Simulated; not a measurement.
# SeO3Cd, PBEsol: a self-consistent calculation at fixed positions

Program: an electronic-structure code (development build), plane waves with its own PAW datasets. The system is an isolated atom, molecule or cluster in a periodic box.

## Input

Lengths are in Å, energies in eV and positions fractional. Keys for the starting density, mixing and convergence are left out.

```yaml
crystal:
  lattice:
    - [12.348612, 0.0, 0.0]
    - [0.0, 10.260356, 0.0]
    - [0.0, 0.0, 11.48691]
  atoms:
    - { symbol: Se, position: [0.542734648, 0.541397975, 0.496604552] }
    - { symbol: O, position: [0.532658213, 0.593192739, 0.363369016] }
    - { symbol: O, position: [0.471137685, 0.407197031, 0.50016902] }
    - { symbol: O, position: [0.661987324, 0.49269019, 0.508576375] }
    - { symbol: Cd, position: [0.338012676, 0.406807261, 0.636630984] }
kpoints:
  mp_grid: { grid: [1, 1, 1], shift: [0.0, 0.0, 0.0] }
magnetization:
  spin_polarized: false
scf:
  occupations: { method: fermi_dirac, width: 0.0241 }
  lower_state_search: "off"
hamiltonian:
  pseudopotentials: { kind: paw }
  xc: pbesol
basis:
  ecutwfc: 420
```

## Result

- Free energy: -15281.9276 eV per cell, -3056.3855 eV per atom (its zero depends on the PAW datasets)
- Energy extrapolated to zero smearing: -15281.9086 eV per cell
- Valence electrons: 54
- k-points at the start of the run: 1
- Spin: not polarised

Electrons near each atom are the smooth valence density's integral over a sphere (radii in Å: Se 1.40, O 0.95, Cd 1.40). The spheres may overlap, only waves up to 11 Å⁻¹ are summed, and the values aren't ionic charges.

| Atom | Electrons |
|---|---|
| Se 1 | 17.86 |
| O 2 | 5.68 |
| O 3 | 5.74 |
| O 4 | 5.78 |
| Cd 5 | 18.49 |

Long-wave Fourier components of the smooth valence density, as its integral over the cell times exp(-iG·r), in electrons:

| h k l | d, Å | Re | Im |
|---|---|---|---|
| 1 0 0 | 12.349 | -39.9 | -6.84 |
| 0 0 1 | 11.487 | -43.7 | 9.74 |
| 0 1 0 | 10.260 | -46.4 | -6.83 |
| 1 0 1 | 8.411 | 46.0 | -1.17 |
| 1 0 -1 | 8.411 | 20.7 | 4.35 |
| 1 1 0 | 7.892 | 23.8 | 6.03 |
| 1 -1 0 | 7.892 | 45.1 | 2.29 |
| 0 1 1 | 7.652 | 48.3 | -3.57 |
| 0 1 -1 | 7.652 | 27.8 | 12.2 |
| 1 1 1 | 6.505 | -38.5 | -4.71 |
| 1 1 -1 | 6.505 | -5.38 | 2.46 |
| 1 -1 1 | 6.505 | -40.1 | 9.22 |
| 1 -1 -1 | 6.505 | -32.6 | -6.88 |
| 2 0 0 | 6.174 | 12.1 | 3.36 |

This state isn't known to be the ground state.
